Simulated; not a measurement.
# TlCs2F5Bi, a composed functional: a self-consistent calculation at fixed positions

Program: an electronic-structure code (development build), plane waves with its own PAW datasets. The cell is a crystal's, with a point defect. It was generated, and needn't be a real material.

## Input

Lengths are in Å, energies in eV and positions fractional. Keys for the starting density, mixing and convergence are left out.

```yaml
crystal:
  lattice:
    - [-0.004588, 4.840338, 4.816553]
    - [4.826489, -0.001077, 4.813042]
    - [4.823778, 4.834117, 0.001634]
  atoms:
    - { symbol: Tl, position: [0.517062, 0.504944, 0.49751] }
    - { symbol: Cs, position: [0.260383, 0.244528, 0.238247] }
    - { symbol: Cs, position: [0.74781, 0.758607, 0.743331] }
    - { symbol: F, position: [0.775373, 0.239067, 0.22481] }
    - { symbol: F, position: [0.246041, 0.775415, 0.227886] }
    - { symbol: F, position: [0.775762, 0.231275, 0.756928] }
    - { symbol: F, position: [0.249421, 0.212448, 0.778195] }
    - { symbol: F, position: [0.761954, 0.779574, 0.243226] }
    - { symbol: Bi, position: [0.976158, 0.018764, 0.985473] }
kpoints:
  mp_grid: { grid: [3, 3, 3], shift: [0.5, 0.0, 0.5] }
magnetization:
  spin_polarized: false
scf:
  occupations: { method: fermi_dirac, width: 0.072 }
  lower_state_search: "off"
hamiltonian:
  pseudopotentials: { kind: paw }
  xc: { exchange: { rpw86: 0.7, slater: 0.3 }, correlation: lyp }
basis:
  ecutwfc: 420
```

## Result

- Free energy: -38999.4872 eV per cell, -4333.2764 eV per atom (its zero depends on the PAW datasets)
- Energy extrapolated to zero smearing: -38999.4678 eV per cell
- Valence electrons: 81
- k-points at the start of the run: 14
- Spin: not polarised

Electrons near each atom are the smooth valence density's integral over a sphere (radii in Å: Tl 1.40, Cs 1.40, F 0.96, Bi 1.40). The spheres may overlap, only waves up to 11 Å⁻¹ are summed, and the values aren't ionic charges.

| Atom | Electrons |
|---|---|
| Tl 1 | 11.16 |
| Cs 2 | 6.64 |
| Cs 3 | 6.64 |
| F 4 | 6.65 |
| F 5 | 6.63 |
| F 6 | 6.70 |
| F 7 | 6.65 |
| F 8 | 6.67 |
| Bi 9 | 12.75 |

Long-wave Fourier components of the smooth valence density, as its integral over the cell times exp(-iG·r), in electrons:

| h k l | d, Å | Re | Im |
|---|---|---|---|
| 1 0 0 | 5.579 | 3.61 | 9.13 |
| 0 1 0 | 5.573 | 6.92 | -7.51 |
| 1 1 1 | 5.572 | 3.99 | -4.12 |
| 0 0 1 | 5.569 | 5.23 | -5.65 |
| 1 0 1 | 4.838 | 16.1 | 0.27 |
| 0 1 1 | 4.827 | 29.2 | -2.62 |
| 1 1 0 | 4.814 | 16.6 | -2.21 |
| 1 -1 0 | 3.420 | 18.2 | 2.71 |
| 1 1 2 | 3.415 | 18.1 | -1.46 |
| 2 1 1 | 3.414 | 6.51 | 2.62 |
| 0 1 -1 | 3.411 | 7.36 | -3.44 |
| 1 0 -1 | 3.409 | 18.4 | -0.99 |
| 1 2 1 | 3.408 | 18.8 | -1.97 |
| 2 0 1 | 2.918 | -1.59 | 9.84 |

This state isn't known to be the ground state.
